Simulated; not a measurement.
# BeGeO4Hg4Sr2, a composed functional: a self-consistent calculation at fixed positions

Program: an electronic-structure code (development build), plane waves with its own PAW datasets. The cell is a stack of two films. It was generated, and needn't be a real material.

## Input

Lengths are in Å, energies in eV and positions fractional. Keys for the starting density, mixing and convergence are left out.

```yaml
crystal:
  lattice:
    - [4.887409, -0.020937, -0.074073]
    - [-2.375365, -4.179344, 0.005948]
    - [-0.192995, 0.090645, 12.892177]
  atoms:
    - { symbol: Be, position: [0.353178, 0.702616, 0.060147] }
    - { symbol: Ge, position: [0.196445, 0.698264, 0.258314] }
    - { symbol: O, position: [0.519962, 0.958352, 0.152482] }
    - { symbol: O, position: [0.877222, 0.587344, 0.088864] }
    - { symbol: O, position: [0.145047, 0.221362, 0.015694] }
    - { symbol: O, position: [0.15672, 0.264966, 0.220957] }
    - { symbol: Hg, position: [0.056671, 0.166784, 0.423273] }
    - { symbol: Hg, position: [0.960212, 0.194573, 0.750283] }
    - { symbol: Hg, position: [0.699713, 0.536401, 0.428658] }
    - { symbol: Hg, position: [0.691577, 0.551782, 0.74754] }
    - { symbol: Sr, position: [0.353739, 0.872537, 0.577871] }
    - { symbol: Sr, position: [0.363887, 0.867131, 0.895504] }
kpoints:
  mp_grid: { grid: [4, 4, 2], shift: [0.0, 0.5, 0.5] }
magnetization:
  spin_polarized: false
scf:
  occupations: { method: fermi_dirac }
  lower_state_search: "off"
hamiltonian:
  pseudopotentials: { kind: paw }
  xc: { exchange: r2scan, correlation: pbe }
basis:
  ecutwfc: 500
```

## Result

- Free energy: -69072.9222 eV per cell, -5756.0769 eV per atom (its zero depends on the PAW datasets)
- Energy extrapolated to zero smearing: -69072.7767 eV per cell
- Valence electrons: 140
- k-points at the start of the run: 16
- Spin: not polarised

Electrons near each atom are the smooth valence density's integral over a sphere (radii in Å: Be 1.31, Ge 1.40, O 0.95, Hg 1.40, Sr 1.40). The spheres may overlap, only waves up to 11 Å⁻¹ are summed, and the values aren't ionic charges.

| Atom | Electrons |
|---|---|
| Be 1 | 2.33 |
| Ge 2 | 12.64 |
| O 3 | 5.58 |
| O 4 | 5.28 |
| O 5 | 5.34 |
| O 6 | 5.39 |
| Hg 7 | 18.65 |
| Hg 8 | 18.73 |
| Hg 9 | 18.65 |
| Hg 10 | 18.72 |
| Sr 11 | 7.99 |
| Sr 12 | 8.02 |

Long-wave Fourier components of the smooth valence density, as its integral over the cell times exp(-iG·r), in electrons:

| h k l | d, Å | Re | Im |
|---|---|---|---|
| 0 0 1 | 12.887 | -19.3 | 2.79 |
| 0 0 2 | 6.443 | -18.6 | 15.6 |
| 0 0 3 | 4.296 | -9.31 | -43.5 |
| 1 0 0 | 4.258 | 19.2 | 2.45 |
| 0 1 0 | 4.189 | -10.8 | -5.54 |
| 1 -1 0 | 4.183 | 9.95 | 2.46 |
| 1 0 -1 | 4.083 | 16.9 | -5.70 |
| 1 0 1 | 4.003 | -26.6 | -13.0 |
| 1 -1 -1 | 4.001 | -13.6 | -2.81 |
| 0 1 -1 | 4.000 | -1.36 | 4.94 |
| 0 1 1 | 3.968 | 13.8 | 5.50 |
| 1 -1 1 | 3.957 | -17.0 | 11.4 |
| 1 0 -2 | 3.608 | -3.13 | -11.7 |
| 1 -1 -2 | 3.539 | 7.21 | -24.7 |

This state isn't known to be the ground state.
